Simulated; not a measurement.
# Ni4Cr4P4, a composed functional +U: a self-consistent calculation at fixed positions

Program: an electronic-structure code (development build), plane waves with its own PAW datasets. The cell is a known structure type with other elements put in, at an estimated volume. It was generated, and needn't be a real material.

## Input

Lengths are in Å, energies in eV and positions fractional. Keys for the starting density, mixing and convergence are left out.

```yaml
crystal:
  lattice:
    - [5.764575, 0.0, 0.0]
    - [0.0, 3.527133, 0.0]
    - [0.0, 0.0, 6.579897]
  atoms:
    - { symbol: Ni, position: [0.1448, 0.25, 0.5613] }
    - { symbol: Ni, position: [0.3552, 0.75, 0.0613] }
    - { symbol: Ni, position: [0.6448, 0.25, 0.9387] }
    - { symbol: Ni, position: [0.8552, 0.75, 0.4387] }
    - { symbol: Cr, position: [0.0272, 0.25, 0.1715] }
    - { symbol: Cr, position: [0.4728, 0.75, 0.6715] }
    - { symbol: Cr, position: [0.5272, 0.25, 0.3285] }
    - { symbol: Cr, position: [0.9728, 0.75, 0.8285] }
    - { symbol: P, position: [0.7667, 0.25, 0.6237] }
    - { symbol: P, position: [0.7333, 0.75, 0.1237] }
    - { symbol: P, position: [0.2667, 0.25, 0.8763] }
    - { symbol: P, position: [0.2333, 0.75, 0.3763] }
kpoints:
  mp_grid: { grid: [3, 5, 3], shift: [0.5, 0.0, 0.5] }
magnetization:
  spin_polarized: false
scf:
  occupations: { method: fermi_dirac }
  lower_state_search: "off"
hamiltonian:
  pseudopotentials: { kind: paw }
  xc: { exchange: r2scan, correlation: pbe }
  hubbard:
    projectors: all-electron-ortho-atomic
    sites:
      - { species: Cr, l: d, u_eff: 5.5 }
      - { species: Ni, l: d, u_eff: 3.6 }
basis:
  ecutwfc: 500
```

## Result

- Free energy: -39921.3751 eV per cell, -3326.7813 eV per atom (its zero depends on the PAW datasets)
- Energy extrapolated to zero smearing: -39921.2967 eV per cell
- Valence electrons: 148
- k-points at the start of the run: 12
- Spin: not polarised

Electrons near each atom are the smooth valence density's integral over a sphere (radii in Å: Ni 1.38, Cr 1.40, P 1.39). The spheres may overlap, only waves up to 11 Å⁻¹ are summed, and the values aren't ionic charges.

| Atom | Electrons |
|---|---|
| Ni 1 | 18.65 |
| Ni 2 | 18.65 |
| Ni 3 | 18.65 |
| Ni 4 | 18.65 |
| Cr 5 | 13.63 |
| Cr 6 | 13.63 |
| Cr 7 | 13.63 |
| Cr 8 | 13.63 |
| P 9 | 5.53 |
| P 10 | 5.53 |
| P 11 | 5.53 |
| P 12 | 5.53 |

Eigenvalues of the Hubbard occupation matrices (for one spin):

- Ni 1 3d: 0.85 0.89 0.91 0.92 0.93
- Ni 2 3d: 0.85 0.89 0.91 0.92 0.93
- Ni 3 3d: 0.85 0.89 0.91 0.92 0.93
- Ni 4 3d: 0.85 0.89 0.91 0.92 0.93
- Cr 5 3d: 0.16 0.17 0.38 0.92 0.93
- Cr 6 3d: 0.16 0.17 0.38 0.92 0.93
- Cr 7 3d: 0.16 0.17 0.38 0.92 0.93
- Cr 8 3d: 0.16 0.17 0.38 0.92 0.93

Long-wave Fourier components of the smooth valence density, as its integral over the cell times exp(-iG·r), in electrons:

| h k l | d, Å | Re | Im |
|---|---|---|---|
| 1 0 1 | 4.336 | -15.3 | 0.00 |
| 1 0 -1 | 4.336 | -15.3 | 0.00 |
| 0 0 2 | 3.290 | 19.3 | 0.00 |
| 0 1 1 | 3.109 | -7.34 | 0.00 |
| 0 1 -1 | 3.109 | 7.34 | 0.00 |
| 2 0 0 | 2.882 | 14.9 | 0.00 |
| 1 0 2 | 2.857 | -28.2 | 0.00 |
| 1 0 -2 | 2.857 | 28.2 | 0.00 |
| 1 1 1 | 2.736 | 31.4 | 0.00 |
| 1 1 -1 | 2.736 | 31.4 | 0.00 |
| 1 -1 1 | 2.736 | -31.4 | 0.00 |
| 1 -1 -1 | 2.736 | -31.4 | 0.00 |
| 2 0 1 | 2.640 | 7.87 | 0.00 |
| 2 0 -1 | 2.640 | -7.87 | 0.00 |

This state isn't known to be the ground state.
